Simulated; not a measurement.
# Cu2Ge2Li, a composed functional: a self-consistent calculation at fixed positions

Program: an electronic-structure code (development build), plane waves with its own PAW datasets. The cell is a known structure type with other elements put in, at an estimated volume. It was generated, and needn't be a real material.

## Input

Lengths are in Å, energies in eV and positions fractional. Keys for the starting density, mixing and convergence are left out.

```yaml
crystal:
  lattice:
    - [0.0, 3.896421, 0.0]
    - [3.896421, 0.0, 0.0]
    - [1.948211, 1.948211, -4.638597]
  atoms:
    - { symbol: Cu, position: [0.75, 0.25, 0.5] }
    - { symbol: Cu, position: [0.25, 0.75, 0.5] }
    - { symbol: Ge, position: [0.379, 0.379, 0.242] }
    - { symbol: Ge, position: [0.621, 0.621, 0.758] }
    - { symbol: Li, position: [0.0, 0.0, 0.0] }
kpoints:
  mp_grid: { grid: [3, 3, 2], shift: [0, 0, 0] }
magnetization:
  spin_polarized: false
scf:
  occupations: { method: fermi_dirac, width: 0.01 }
hamiltonian:
  pseudopotentials: { kind: paw }
  xc:
    exchange: pbe
    correlation: pbe
    exx: { coeff: 0.264, omega: 0.121 }
basis:
  ecutwfc: 420
```

## Result

The hybrid ran on the mesh above. Its free energy and density were then corrected to a 5×5×4 mesh, by adding the change that a PBE run showed between the two meshes.

- Free energy: -22044.2069 eV per cell, -4408.8414 eV per atom (its zero depends on the PAW datasets)
- Valence electrons: 69
- k-points at the start of the run: 8
- Spin: not polarised

Electrons near each atom are the smooth valence density's integral over a sphere (radii in Å: Cu 1.40, Ge 1.40, Li 1.40). The spheres may overlap, only waves up to 11 Å⁻¹ are summed, and the values aren't ionic charges.

| Atom | Electrons |
|---|---|
| Cu 1 | 19.10 |
| Cu 2 | 19.10 |
| Ge 3 | 13.46 |
| Ge 4 | 13.46 |
| Li 5 | 2.55 |

Long-wave Fourier components of the smooth valence density, as its integral over the cell times exp(-iG·r), in electrons:

| h k l | d, Å | Re | Im |
|---|---|---|---|
| 0 0 1 | 4.639 | -30.2 | 0.00 |
| 0 1 0 | 3.592 | -13.4 | 0.00 |
| 0 1 1 | 3.592 | -13.4 | 0.00 |
| 1 0 0 | 3.592 | -13.4 | 0.00 |
| 1 0 1 | 3.592 | -13.4 | 0.00 |
| 1 1 1 | 2.755 | -7.91 | 0.00 |
| 1 -1 0 | 2.755 | -7.93 | 0.00 |
| 0 1 -1 | 2.422 | 12.6 | 0.00 |
| 1 0 -1 | 2.422 | 12.6 | 0.00 |
| 0 1 2 | 2.422 | 12.6 | 0.00 |
| 1 0 2 | 2.422 | 12.6 | 0.00 |
| 1 1 0 | 2.369 | 28.1 | 0.00 |
| 1 1 2 | 2.369 | 28.1 | 0.00 |
| 1 -1 1 | 2.369 | 28.1 | 0.00 |

This state isn't known to be the ground state.
